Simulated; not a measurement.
# NaRu3, a composed functional: a self-consistent calculation at fixed positions

Program: an electronic-structure code (development build), plane waves with its own PAW datasets. The cell is a known structure type with other elements put in, then strained and with its atoms displaced. It was generated, and needn't be a real material.

## Input

Lengths are in Å, energies in eV and positions fractional. Keys for the starting density, mixing and convergence are left out.

```yaml
crystal:
  lattice:
    - [3.824724, -0.059876, 0.109602]
    - [-0.059876, 3.958181, -0.075138]
    - [0.109602, -0.075138, 3.787588]
  atoms:
    - { symbol: Na, position: [0.007935, 0.010108, 0.983569] }
    - { symbol: Ru, position: [0.005059, 0.528295, 0.498917], spin: 2.0 }
    - { symbol: Ru, position: [0.487989, 0.015582, 0.489286], spin: 2.0 }
    - { symbol: Ru, position: [0.516557, 0.507966, 0.995213], spin: 2.0 }
kpoints:
  mp_grid: { grid: [5, 5, 5], shift: [0, 0, 0] }
magnetization:
  spin_polarized: true
scf:
  occupations: { method: fermi_dirac }
hamiltonian:
  pseudopotentials: { kind: paw }
  xc:
    exchange: hjs_pbesol
    correlation: pbesol
    exx: { coeff: 0.185, omega: 0.265 }
basis:
  ecutwfc: 420
```

## Result

- Free energy: -18965.0985 eV per cell, -4741.2746 eV per atom (its zero depends on the PAW datasets)
- Energy extrapolated to zero smearing: -18965.0519 eV per cell
- Valence electrons: 57
- k-points at the start of the run: 63
- Spin: collinear
- Total spin moment of the cell: about -4.1 μB

Electrons near each atom are the smooth valence density's integral over a sphere (radii in Å: Na 1.40, Ru 1.40). The spheres may overlap, only waves up to 11 Å⁻¹ are summed, and the values aren't ionic charges. The spin moments are the program's own, from other spheres that don't overlap.

| Atom | Electrons | Spin moment, μB |
|---|---|---|
| Na 1 | 9.10 | 0.01 |
| Ru 2 | 15.19 | -1.25 |
| Ru 3 | 15.15 | -1.29 |
| Ru 4 | 15.19 | -1.27 |

Long-wave Fourier components of the smooth valence density, as its integral over the cell times exp(-iG·r), in electrons:

| h k l | d, Å | Re | Im |
|---|---|---|---|
| 0 1 0 | 3.955 | -4.23 | 1.05 |
| 1 0 0 | 3.819 | -4.12 | -0.41 |
| 0 0 1 | 3.781 | -4.18 | 0.25 |
| 1 -1 0 | 2.788 | -2.27 | -3.26 |
| 0 1 -1 | 2.785 | -2.58 | -0.53 |
| 1 0 1 | 2.766 | -2.51 | 2.51 |
| 1 1 0 | 2.708 | -2.28 | -0.05 |
| 0 1 1 | 2.683 | -2.39 | -0.79 |
| 1 0 -1 | 2.614 | -2.10 | 0.56 |
| 1 -1 1 | 2.320 | 27.1 | 3.32 |
| 1 1 1 | 2.217 | 25.7 | -1.95 |
| 1 1 -1 | 2.187 | 25.0 | -4.43 |
| 1 -1 -1 | 2.175 | 25.1 | 0.56 |
| 0 2 0 | 1.977 | 21.6 | -4.29 |

This state isn't known to be the ground state.
